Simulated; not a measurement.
# F6KYCs2, PBE: a self-consistent calculation at fixed positions

Program: an electronic-structure code (development build), plane waves with its own PAW datasets. The cell matches entry 1539460 of the Crystallography Open Database, at 1.022 times its volume per atom.

## Input

Lengths are in Å, energies in eV and positions fractional. Keys for the starting density, mixing and convergence are left out.

```yaml
crystal:
  lattice:
    - [0.0, 4.756341, 4.756341]
    - [4.756341, 0.0, 4.756341]
    - [4.756341, 4.756341, 0.0]
  atoms:
    - { symbol: F, position: [0.775, 0.225, 0.225] }
    - { symbol: F, position: [0.225, 0.775, 0.225] }
    - { symbol: F, position: [0.225, 0.775, 0.775] }
    - { symbol: F, position: [0.775, 0.225, 0.775] }
    - { symbol: F, position: [0.225, 0.225, 0.775] }
    - { symbol: F, position: [0.775, 0.775, 0.225] }
    - { symbol: K, position: [0.5, 0.5, 0.5] }
    - { symbol: "Y", position: [0.0, 0.0, 0.0] }
    - { symbol: Cs, position: [0.25, 0.25, 0.25] }
    - { symbol: Cs, position: [0.75, 0.75, 0.75] }
kpoints:
  mp_grid: { grid: [4, 4, 4], shift: [0.0, 0.0, 0.0] }
magnetization:
  spin_polarized: false
scf:
  occupations: { method: fermi_dirac }
  lower_state_search: "off"
hamiltonian:
  pseudopotentials: { kind: paw }
  xc: pbe
basis:
  ecutwfc: 420
```

## Result

- Free energy: -21594.8709 eV per cell, -2159.4871 eV per atom (its zero depends on the PAW datasets)
- Energy extrapolated to zero smearing: -21594.8709 eV per cell
- Valence electrons: 80
- k-points at the start of the run: 8
- Spin: not polarised

Electrons near each atom are the smooth valence density's integral over a sphere (radii in Å: F 0.96, K 1.40, Y 1.40, Cs 1.40). The spheres may overlap, only waves up to 11 Å⁻¹ are summed, and the values aren't ionic charges.

| Atom | Electrons |
|---|---|
| F 1 | 6.71 |
| F 2 | 6.71 |
| F 3 | 6.71 |
| F 4 | 6.71 |
| F 5 | 6.71 |
| F 6 | 6.71 |
| K 7 | 7.88 |
| Y 8 | 9.23 |
| Cs 9 | 6.68 |
| Cs 10 | 6.68 |

Long-wave Fourier components of the smooth valence density, as its integral over the cell times exp(-iG·r), in electrons:

| h k l | d, Å | Re | Im |
|---|---|---|---|
| 0 0 1 | 5.492 | 7.27 | 0.00 |
| 0 1 0 | 5.492 | 7.27 | 0.00 |
| 1 0 0 | 5.492 | 7.27 | 0.00 |
| 1 1 1 | 5.492 | 7.27 | 0.00 |
| 0 1 1 | 4.756 | 17.1 | 0.00 |
| 1 0 1 | 4.756 | 17.1 | 0.00 |
| 1 1 0 | 4.756 | 17.1 | 0.00 |
| 0 1 -1 | 3.363 | 8.29 | 0.00 |
| 1 0 -1 | 3.363 | 8.29 | 0.00 |
| 1 1 2 | 3.363 | 8.29 | 0.00 |
| 1 2 1 | 3.363 | 8.29 | 0.00 |
| 1 -1 0 | 3.363 | 8.29 | 0.00 |
| 2 1 1 | 3.363 | 8.29 | 0.00 |
| 0 1 2 | 2.868 | -1.36 | 0.00 |

This state isn't known to be the ground state.
